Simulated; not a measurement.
# O6HfNa2H6, PBE: a self-consistent calculation at fixed positions

Program: an electronic-structure code (development build), plane waves with its own PAW datasets. The cell is strained, with displaced atoms. It was generated, and needn't be a real material.

## Input

Lengths are in Å, energies in eV and positions fractional. Keys for the starting density, mixing and convergence are left out.

```yaml
crystal:
  lattice:
    - [3.077712, 1.796147, 4.897585]
    - [-3.072158, 1.771711, 4.903005]
    - [-0.018385, -3.5302, 4.886517]
  atoms:
    - { symbol: O, position: [0.606934, 0.855958, 0.280468] }
    - { symbol: O, position: [0.300029, 0.604021, 0.856197] }
    - { symbol: O, position: [0.856969, 0.291176, 0.575452] }
    - { symbol: O, position: [0.443794, 0.128128, 0.710921] }
    - { symbol: O, position: [0.700684, 0.402878, 0.159362] }
    - { symbol: O, position: [0.154431, 0.720701, 0.38218] }
    - { symbol: Hf, position: [0.481339, 0.514608, 0.484513] }
    - { symbol: Na, position: [0.82318, 0.853869, 0.82295] }
    - { symbol: Na, position: [0.197344, 0.16085, 0.163103] }
    - { symbol: H, position: [0.640757, 0.946105, 0.365593] }
    - { symbol: H, position: [0.359095, 0.630358, 0.955083] }
    - { symbol: H, position: [0.943328, 0.380476, 0.643644] }
    - { symbol: H, position: [0.373211, 0.051051, 0.630845] }
    - { symbol: H, position: [0.666421, 0.350431, 0.041295] }
    - { symbol: H, position: [0.053332, 0.64429, 0.348037] }
kpoints:
  mp_grid: { grid: [4, 4, 4], shift: [0.0, 0.0, 0.5] }
magnetization:
  spin_polarized: false
scf:
  occupations: { method: fermi_dirac }
  lower_state_search: "off"
hamiltonian:
  pseudopotentials: { kind: paw }
  xc: pbe
basis:
  ecutwfc: 420
```

## Result

- Free energy: -22201.8152 eV per cell, -1480.1210 eV per atom (its zero depends on the PAW datasets)
- Energy extrapolated to zero smearing: -22201.8152 eV per cell
- Valence electrons: 86
- k-points at the start of the run: 32
- Spin: not polarised

Electrons near each atom are the smooth valence density's integral over a sphere (radii in Å: O 0.95, Hf 1.40, Na 1.40, H 0.66). The spheres may overlap, only waves up to 11 Å⁻¹ are summed, and the values aren't ionic charges.

| Atom | Electrons |
|---|---|
| O 1 | 5.79 |
| O 2 | 5.88 |
| O 3 | 5.65 |
| O 4 | 5.74 |
| O 5 | 5.83 |
| O 6 | 5.83 |
| Hf 7 | 24.35 |
| Na 8 | 8.33 |
| Na 9 | 8.30 |
| H 10 | 0.88 |
| H 11 | 1.16 |
| H 12 | 0.65 |
| H 13 | 0.75 |
| H 14 | 0.88 |
| H 15 | 0.83 |

Long-wave Fourier components of the smooth valence density, as its integral over the cell times exp(-iG·r), in electrons:

| h k l | d, Å | Re | Im |
|---|---|---|---|
| 1 0 0 | 5.021 | -22.4 | -1.49 |
| 0 1 0 | 4.996 | -17.4 | 2.25 |
| 0 0 1 | 4.989 | -19.5 | -3.35 |
| 1 1 1 | 4.896 | -35.5 | -1.53 |
| 0 1 1 | 4.317 | 17.7 | 1.99 |
| 1 1 0 | 4.316 | 18.0 | 1.83 |
| 1 0 1 | 4.292 | 14.0 | 2.21 |
| 1 0 -1 | 3.080 | 18.0 | -0.91 |
| 1 -1 0 | 3.075 | 15.7 | 3.77 |
| 0 1 -1 | 3.059 | 17.7 | -4.08 |
| 2 1 1 | 3.027 | 9.74 | 4.77 |
| 1 2 1 | 3.025 | 6.08 | 2.26 |
| 1 1 2 | 3.014 | 8.16 | 3.58 |
| 1 -1 -1 | 2.627 | -1.53 | -1.22 |

This state isn't known to be the ground state.
